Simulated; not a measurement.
# Mg4Si4Ce2, PBE: a self-consistent calculation at fixed positions

Program: an electronic-structure code (development build), plane waves with its own PAW datasets. The cell matches entry 1528260 of the Crystallography Open Database, at 0.983 times its volume per atom.

## Input

Lengths are in Å, energies in eV and positions fractional. Keys for the starting density, mixing and convergence are left out.

```yaml
crystal:
  lattice:
    - [4.22597236, 0.0, 0.0]
    - [0.0, 4.22597236, 0.0]
    - [0.0, 0.0, 11.46481442]
  atoms:
    - { symbol: Mg, position: [0.0, 0.5, 0.25] }
    - { symbol: Mg, position: [0.0, 0.5, 0.75] }
    - { symbol: Mg, position: [0.5, 0.0, 0.25] }
    - { symbol: Mg, position: [0.5, 0.0, 0.75] }
    - { symbol: Si, position: [0.5, 0.5, 0.12] }
    - { symbol: Si, position: [0.5, 0.5, 0.62] }
    - { symbol: Si, position: [0.5, 0.5, 0.38] }
    - { symbol: Si, position: [0.5, 0.5, 0.88] }
    - { symbol: Ce, position: [0.0, 0.0, 0.0] }
    - { symbol: Ce, position: [0.0, 0.0, 0.5] }
kpoints:
  mp_grid: { grid: [4, 4, 2], shift: [0.0, 0.0, 0.5] }
magnetization:
  spin_polarized: true
scf:
  occupations: { method: fermi_dirac }
hamiltonian:
  pseudopotentials: { kind: paw }
  xc: pbe
basis:
  ecutwfc: 420
```

## Result

- Free energy: -23392.5771 eV per cell, -2339.2577 eV per atom (its zero depends on the PAW datasets)
- Energy extrapolated to zero smearing: -23392.3631 eV per cell
- Valence electrons: 80
- k-points at the start of the run: 6
- Spin: collinear
- Total spin moment of the cell: about 1.5 μB

Electrons near each atom are the smooth valence density's integral over a sphere (radii in Å: Mg 1.40, Si 1.40, Ce 1.40). The spheres may overlap, only waves up to 11 Å⁻¹ are summed, and the values aren't ionic charges. The spin moments are the program's own, from other spheres that don't overlap.

| Atom | Electrons | Spin moment, μB |
|---|---|---|
| Mg 1 | 9.24 | 0.00 |
| Mg 2 | 9.24 | 0.00 |
| Mg 3 | 9.24 | 0.00 |
| Mg 4 | 9.24 | 0.00 |
| Si 5 | 3.35 | -0.01 |
| Si 6 | 3.35 | -0.01 |
| Si 7 | 3.35 | -0.01 |
| Si 8 | 3.35 | -0.01 |
| Ce 9 | 9.26 | 0.71 |
| Ce 10 | 9.26 | 0.71 |

Long-wave Fourier components of the smooth valence density, as its integral over the cell times exp(-iG·r), in electrons:

| h k l | d, Å | Re | Im |
|---|---|---|---|
| 0 0 2 | 5.732 | -16.8 | 0.00 |
| 0 1 0 | 4.226 | 5.52 | 0.00 |
| 1 0 0 | 4.226 | 5.52 | 0.00 |
| 0 1 2 | 3.402 | 10.7 | 0.00 |
| 0 1 -2 | 3.402 | 10.7 | 0.00 |
| 1 0 2 | 3.402 | 10.7 | 0.00 |
| 1 0 -2 | 3.402 | 10.7 | 0.00 |
| 1 1 0 | 2.988 | -15.2 | 0.00 |
| 1 -1 0 | 2.988 | -15.2 | 0.00 |
| 0 0 4 | 2.866 | 32.1 | 0.00 |
| 1 1 2 | 2.650 | 34.0 | 0.00 |
| 1 1 -2 | 2.650 | 34.0 | 0.00 |
| 1 -1 2 | 2.650 | 34.0 | 0.00 |
| 1 -1 -2 | 2.650 | 34.0 | 0.00 |

This state isn't known to be the ground state. An open f shell has many self-consistent states, and a run often ends in a higher one.
